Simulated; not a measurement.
# SbBLi2S4, LDA: a self-consistent calculation at fixed positions

Program: an electronic-structure code (development build), plane waves with its own PAW datasets. The cell is a crystal's, with a point defect. It was generated, and needn't be a real material.

## Input

Lengths are in Å, energies in eV and positions fractional. Keys for the starting density, mixing and convergence are left out.

```yaml
crystal:
  lattice:
    - [-3.17873, 3.227862, 3.800479]
    - [3.22039, -3.216791, 3.826205]
    - [3.184317, 3.222379, -3.791169]
  atoms:
    - { symbol: Sb, position: [0.993726, 0.046657, 0.032056] }
    - { symbol: B, position: [0.524128, 0.504296, 0.018914] }
    - { symbol: Li, position: [0.245901, 0.740258, 0.492082] }
    - { symbol: Li, position: [0.741167, 0.238596, 0.505769] }
    - { symbol: S, position: [0.063176, 0.057874, 0.430309] }
    - { symbol: S, position: [0.977994, 0.361299, 0.00343] }
    - { symbol: S, position: [0.614942, 0.643401, 0.592378] }
    - { symbol: S, position: [0.387659, 0.012441, 0.012918] }
kpoints:
  mp_grid: { grid: [4, 4, 4], shift: [0.0, 0.0, 0.5] }
magnetization:
  spin_polarized: false
scf:
  occupations: { method: cold, width: 0.1523 }
  lower_state_search: "off"
hamiltonian:
  pseudopotentials: { kind: paw }
  xc: lda
basis:
  ecutwfc: 420
```

## Result

- Free energy: -10364.7717 eV per cell, -1295.5965 eV per atom (its zero depends on the PAW datasets)
- Energy extrapolated to zero smearing: -10364.7717 eV per cell
- Valence electrons: 48
- k-points at the start of the run: 32
- Spin: not polarised

Electrons near each atom are the smooth valence density's integral over a sphere (radii in Å: Sb 1.40, B 1.15, Li 1.40, S 1.32). The spheres may overlap, only waves up to 11 Å⁻¹ are summed, and the values aren't ionic charges.

| Atom | Electrons |
|---|---|
| Sb 1 | 13.89 |
| B 2 | 1.82 |
| Li 3 | 3.03 |
| Li 4 | 2.89 |
| S 5 | 5.43 |
| S 6 | 5.79 |
| S 7 | 5.28 |
| S 8 | 5.28 |

Long-wave Fourier components of the smooth valence density, as its integral over the cell times exp(-iG·r), in electrons:

| h k l | d, Å | Re | Im |
|---|---|---|---|
| 1 0 0 | 4.932 | 11.4 | -0.29 |
| 0 1 0 | 4.931 | 12.3 | -5.14 |
| 0 1 -1 | 4.918 | 12.3 | -2.92 |
| 1 0 -1 | 4.878 | 12.3 | 3.09 |
| 0 0 1 | 4.549 | 9.61 | -2.44 |
| 1 -1 0 | 4.541 | 10.4 | 4.06 |
| 1 1 -1 | 3.813 | 0.02 | -0.09 |
| 1 -1 1 | 3.225 | 4.39 | 0.96 |
| 1 -1 -1 | 3.202 | 4.20 | 3.61 |
| 1 1 0 | 2.936 | 11.4 | -10.0 |
| 0 2 -1 | 2.928 | 12.8 | 4.32 |
| 2 0 -1 | 2.912 | 13.2 | 9.99 |
| 1 1 -2 | 2.908 | 12.2 | -6.06 |
| 1 0 1 | 2.703 | 5.89 | -4.39 |

This state isn't known to be the ground state.
